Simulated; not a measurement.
# Zr2Ti2As2, LDA: a self-consistent calculation at fixed positions

Program: an electronic-structure code (development build), plane waves with its own PAW datasets. The cell is strained, with displaced atoms. It was generated, and needn't be a real material.

## Input

Lengths are in Å, energies in eV and positions fractional. Keys for the starting density, mixing and convergence are left out.

```yaml
crystal:
  lattice:
    - [-0.052674, 3.92299, -0.007408]
    - [3.862808, -0.052674, 0.021214]
    - [1.863672, 1.949614, -7.487536]
  atoms:
    - { symbol: Zr, position: [0.301354, 0.351596, 0.325324] }
    - { symbol: Zr, position: [0.729417, 0.618965, 0.618208] }
    - { symbol: Ti, position: [0.455292, 0.967188, 0.044077], spin: 1, spin_axis: [0.89646, 0.255, -0.36241] }
    - { symbol: Ti, position: [0.000425, 0.474636, 0.011986], spin: 1, spin_axis: [-0.15895, 0.13527, 0.97798] }
    - { symbol: As, position: [0.100128, 0.202455, 0.738458] }
    - { symbol: As, position: [0.827661, 0.829278, 0.255417] }
kpoints:
  mp_grid: { grid: [5, 5, 3], shift: [0.0, 0.5, 0.5] }
magnetization:
  noncollinear: true
  spin_orbit: false
scf:
  occupations: { method: fermi_dirac }
hamiltonian:
  pseudopotentials: { kind: paw }
  xc: lda
basis:
  ecutwfc: 420
```

## Result

- Free energy: -22606.8236 eV per cell, -3767.8039 eV per atom (its zero depends on the PAW datasets)
- Energy extrapolated to zero smearing: -22606.7405 eV per cell
- Valence electrons: 78
- k-points at the start of the run: 38
- Spin: spinor wavefunctions, with every site's spin moment under 0.01 μB

Electrons near each atom are the smooth valence density's integral over a sphere (radii in Å: Zr 1.40, Ti 1.40, As 1.40). The spheres may overlap, only waves up to 11 Å⁻¹ are summed, and the values aren't ionic charges.

| Atom | Electrons |
|---|---|
| Zr 1 | 10.19 |
| Zr 2 | 10.11 |
| Ti 3 | 11.18 |
| Ti 4 | 11.10 |
| As 5 | 14.35 |
| As 6 | 14.60 |

Long-wave Fourier components of the smooth valence density, as its integral over the cell times exp(-iG·r), in electrons:

| h k l | d, Å | Re | Im |
|---|---|---|---|
| 0 0 1 | 7.494 | 7.41 | -6.13 |
| 1 0 1 | 3.797 | 6.32 | 2.57 |
| 1 0 0 | 3.791 | 11.6 | 1.25 |
| 0 1 0 | 3.749 | -1.30 | -1.46 |
| 0 0 2 | 3.747 | -10.7 | -8.17 |
| 0 1 1 | 3.730 | 17.8 | -3.69 |
| 1 0 2 | 3.090 | -2.63 | 0.09 |
| 1 0 -1 | 3.080 | -4.09 | -9.87 |
| 0 1 -1 | 3.072 | -7.86 | 2.97 |
| 0 1 2 | 3.039 | -0.65 | 2.66 |
| 1 -1 0 | 2.790 | 12.9 | 4.72 |
| 1 1 1 | 2.715 | 14.2 | 2.38 |
| 1 -1 1 | 2.623 | -20.2 | 0.54 |
| 1 -1 -1 | 2.605 | -16.3 | 3.06 |

This state isn't known to be the ground state.
